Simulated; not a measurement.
# Cu2Ga2S4, r2SCAN: a self-consistent calculation at fixed positions

Program: an electronic-structure code (development build), plane waves with its own PAW datasets. The cell matches entry 9009928 of the Crystallography Open Database, at 0.970 times its volume per atom.

## Input

Lengths are in Å, energies in eV and positions fractional. Keys for the starting density, mixing and convergence are left out.

```yaml
crystal:
  lattice:
    - [-2.64841198, 2.64841198, 5.18694778]
    - [2.64841198, -2.64841198, 5.18694778]
    - [2.64841198, 2.64841198, -5.18694778]
  atoms:
    - { symbol: Cu, position: [0.0, 0.0, 0.0] }
    - { symbol: Cu, position: [0.75, 0.25, 0.5] }
    - { symbol: Ga, position: [0.5, 0.5, 0.0] }
    - { symbol: Ga, position: [0.25, 0.75, 0.5] }
    - { symbol: S, position: [0.375, 0.397, 0.522] }
    - { symbol: S, position: [0.603, 0.125, 0.978] }
    - { symbol: S, position: [0.875, 0.853, 0.478] }
    - { symbol: S, position: [0.147, 0.625, 0.022] }
kpoints:
  mp_grid: { grid: [4, 4, 5], shift: [0.5, 0.5, 0.5] }
magnetization:
  spin_polarized: false
scf:
  occupations: { method: fermi_dirac }
  lower_state_search: "off"
hamiltonian:
  pseudopotentials: { kind: paw }
  xc: r2scan
basis:
  ecutwfc: 500
```

## Result

- Free energy: -24471.6031 eV per cell, -3058.9504 eV per atom (its zero depends on the PAW datasets)
- Energy extrapolated to zero smearing: -24471.6031 eV per cell
- Valence electrons: 88
- k-points at the start of the run: 26
- Spin: not polarised

Electrons near each atom are the smooth valence density's integral over a sphere (radii in Å: Cu 1.40, Ga 1.40, S 1.32). The spheres may overlap, only waves up to 11 Å⁻¹ are summed, and the values aren't ionic charges.

| Atom | Electrons |
|---|---|
| Cu 1 | 18.70 |
| Cu 2 | 18.70 |
| Ga 3 | 12.66 |
| Ga 4 | 12.66 |
| S 5 | 5.58 |
| S 6 | 5.58 |
| S 7 | 5.58 |
| S 8 | 5.58 |

Long-wave Fourier components of the smooth valence density, as its integral over the cell times exp(-iG·r), in electrons:

| h k l | d, Å | Re | Im |
|---|---|---|---|
| 0 1 0 | 4.718 | 5.19 | -5.19 |
| 0 1 -1 | 4.718 | 5.19 | 5.19 |
| 1 0 0 | 4.718 | 5.19 | 5.19 |
| 1 0 -1 | 4.718 | 5.19 | -5.19 |
| 0 2 -1 | 3.037 | 47.5 | -10.7 |
| 1 1 0 | 3.037 | 47.5 | 10.7 |
| 1 1 -2 | 3.037 | 47.5 | 10.7 |
| 2 0 -1 | 3.037 | 47.5 | -10.7 |
| 2 1 -2 | 2.896 | 6.06 | 6.06 |
| 1 2 -2 | 2.896 | 6.06 | -6.06 |
| 1 2 -1 | 2.896 | 6.06 | 6.06 |
| 2 1 -1 | 2.896 | 6.06 | -6.06 |
| 1 -1 1 | 2.648 | 36.3 | 0.00 |
| 1 -1 -1 | 2.648 | 36.3 | 0.00 |

This state isn't known to be the ground state.
